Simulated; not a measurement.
# S2LiCr, a composed functional: a self-consistent calculation at fixed positions

Program: an electronic-structure code (development build), plane waves with its own PAW datasets. The cell is a known structure type with other elements put in, at an estimated volume. It was generated, and needn't be a real material.

## Input

Lengths are in Å, energies in eV and positions fractional. Keys for the starting density, mixing and convergence are left out.

```yaml
crystal:
  lattice:
    - [3.403572, 0.0, 0.0]
    - [-1.701786, 2.947584, 0.0]
    - [0.0, 0.0, 6.180358]
  atoms:
    - { symbol: S, position: [0.3333, 0.6667, 0.235] }
    - { symbol: S, position: [0.6667, 0.3333, 0.765] }
    - { symbol: Li, position: [0.0, 0.0, 0.5] }
    - { symbol: Cr, position: [0.0, 0.0, 0.0], spin: 3.0 }
kpoints:
  mp_grid: { grid: [6, 6, 3], shift: [0, 0, 0] }
magnetization:
  spin_polarized: true
scf:
  occupations: { method: fermi_dirac }
hamiltonian:
  pseudopotentials: { kind: paw }
  xc:
    exchange: pbe
    correlation: pbe
    exx: [{ coeff: 0.156, omega: 0.982 }, { coeff: 0.125 }]
basis:
  ecutwfc: 420
```

## Result

- Free energy: -5391.2766 eV per cell, -1347.8191 eV per atom (its zero depends on the PAW datasets)
- Energy extrapolated to zero smearing: -5391.2765 eV per cell
- Valence electrons: 29
- k-points at the start of the run: 34
- Spin: collinear
- Total spin moment of the cell: about 3.0 μB

Electrons near each atom are the smooth valence density's integral over a sphere (radii in Å: S 1.32, Li 1.40, Cr 1.40). The spheres may overlap, only waves up to 11 Å⁻¹ are summed, and the values aren't ionic charges. The spin moments are the program's own, from other spheres that don't overlap.

| Atom | Electrons | Spin moment, μB |
|---|---|---|
| S 1 | 5.46 | -0.06 |
| S 2 | 5.46 | -0.06 |
| Li 3 | 2.82 | 0.00 |
| Cr 4 | 13.30 | 2.81 |

Long-wave Fourier components of the smooth valence density, as its integral over the cell times exp(-iG·r), in electrons:

| h k l | d, Å | Re | Im |
|---|---|---|---|
| 0 0 1 | 6.180 | 10.9 | 0.00 |
| 0 0 2 | 3.090 | 5.85 | 0.00 |
| 1 0 0 | 2.948 | 8.47 | 0.00 |
| 0 1 0 | 2.948 | 8.47 | 0.00 |
| 1 -1 0 | 2.948 | 8.47 | 0.00 |
| 0 1 1 | 2.660 | 10.2 | 0.00 |
| 0 1 -1 | 2.660 | 3.02 | 0.00 |
| 1 0 1 | 2.660 | 3.02 | 0.00 |
| 1 0 -1 | 2.660 | 10.2 | 0.00 |
| 1 -1 1 | 2.660 | 10.2 | 0.00 |
| 1 -1 -1 | 2.660 | 3.02 | 0.00 |
| 0 1 2 | 2.133 | 9.98 | 0.00 |
| 0 1 -2 | 2.133 | 9.27 | 0.00 |
| 1 0 2 | 2.133 | 9.27 | 0.00 |

This state isn't known to be the ground state.
